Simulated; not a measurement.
# Al4Pd2Er2, a composed functional: a self-consistent calculation at fixed positions

Program: an electronic-structure code (development build), plane waves with its own PAW datasets. The cell is a known structure type with other elements put in, then strained and with its atoms displaced. It was generated, and needn't be a real material.

## Input

Lengths are in Å, energies in eV and positions fractional. Keys for the starting density, mixing and convergence are left out.

```yaml
crystal:
  lattice:
    - [3.263311, 4.901948, 0.005005]
    - [3.278663, -4.912169, 0.001366]
    - [-0.004014, -0.001526, -4.111533]
  atoms:
    - { symbol: Al, position: [0.643646, 0.84441, 0.737145] }
    - { symbol: Al, position: [0.403161, 0.17362, 0.246041] }
    - { symbol: Al, position: [0.806442, 0.595376, 0.226867] }
    - { symbol: Al, position: [0.221026, 0.411615, 0.774951] }
    - { symbol: Pd, position: [0.695675, 0.338925, 0.834387] }
    - { symbol: Pd, position: [0.337476, 0.666743, 0.241342] }
    - { symbol: Er, position: [0.097854, 0.887448, 0.795425] }
    - { symbol: Er, position: [0.869118, 0.132833, 0.304691] }
kpoints:
  mp_grid: { grid: [4, 4, 5], shift: [0.5, 0.0, 0.0] }
magnetization:
  spin_polarized: false
scf:
  occupations: { method: fermi_dirac }
  lower_state_search: "off"
hamiltonian:
  pseudopotentials: { kind: paw }
  xc:
    exchange: { pbe: { weight: 1.0, kappa: 0.603, mu: 0.197 } }
    correlation: { pbe: { weight: 1.0, beta: 0.0381 } }
basis:
  ecutwfc: 420
```

## Result

- Free energy: -40214.9291 eV per cell, -5026.8661 eV per atom (its zero depends on the PAW datasets)
- Energy extrapolated to zero smearing: -40214.4253 eV per cell
- Valence electrons: 92
- k-points at the start of the run: 40
- Spin: not polarised

Electrons near each atom are the smooth valence density's integral over a sphere (radii in Å: Al 1.40, Pd 1.40, Er 1.40). The spheres may overlap, only waves up to 11 Å⁻¹ are summed, and the values aren't ionic charges.

| Atom | Electrons |
|---|---|
| Al 1 | 2.43 |
| Al 2 | 2.39 |
| Al 3 | 2.68 |
| Al 4 | 2.35 |
| Pd 5 | 17.72 |
| Pd 6 | 17.50 |
| Er 7 | 20.39 |
| Er 8 | 20.44 |

Long-wave Fourier components of the smooth valence density, as its integral over the cell times exp(-iG·r), in electrons:

| h k l | d, Å | Re | Im |
|---|---|---|---|
| 0 1 0 | 5.451 | 9.94 | -1.48 |
| 1 0 0 | 5.436 | 13.4 | 4.71 |
| 1 -1 0 | 4.907 | -11.9 | 1.82 |
| 0 0 1 | 4.112 | 7.36 | -1.66 |
| 0 1 -1 | 3.284 | -3.25 | -0.29 |
| 1 0 -1 | 3.282 | -1.16 | -6.17 |
| 0 1 1 | 3.281 | -5.06 | 3.91 |
| 1 0 1 | 3.276 | -3.61 | 4.17 |
| 1 1 0 | 3.271 | 52.8 | -1.32 |
| 1 -1 -1 | 3.153 | -47.0 | -17.8 |
| 1 -1 1 | 3.150 | 41.7 | -9.20 |
| 1 -2 0 | 2.930 | 5.35 | -5.74 |
| 2 -1 0 | 2.922 | 6.10 | -8.77 |
| 0 2 0 | 2.726 | -9.39 | 0.31 |

This state isn't known to be the ground state.
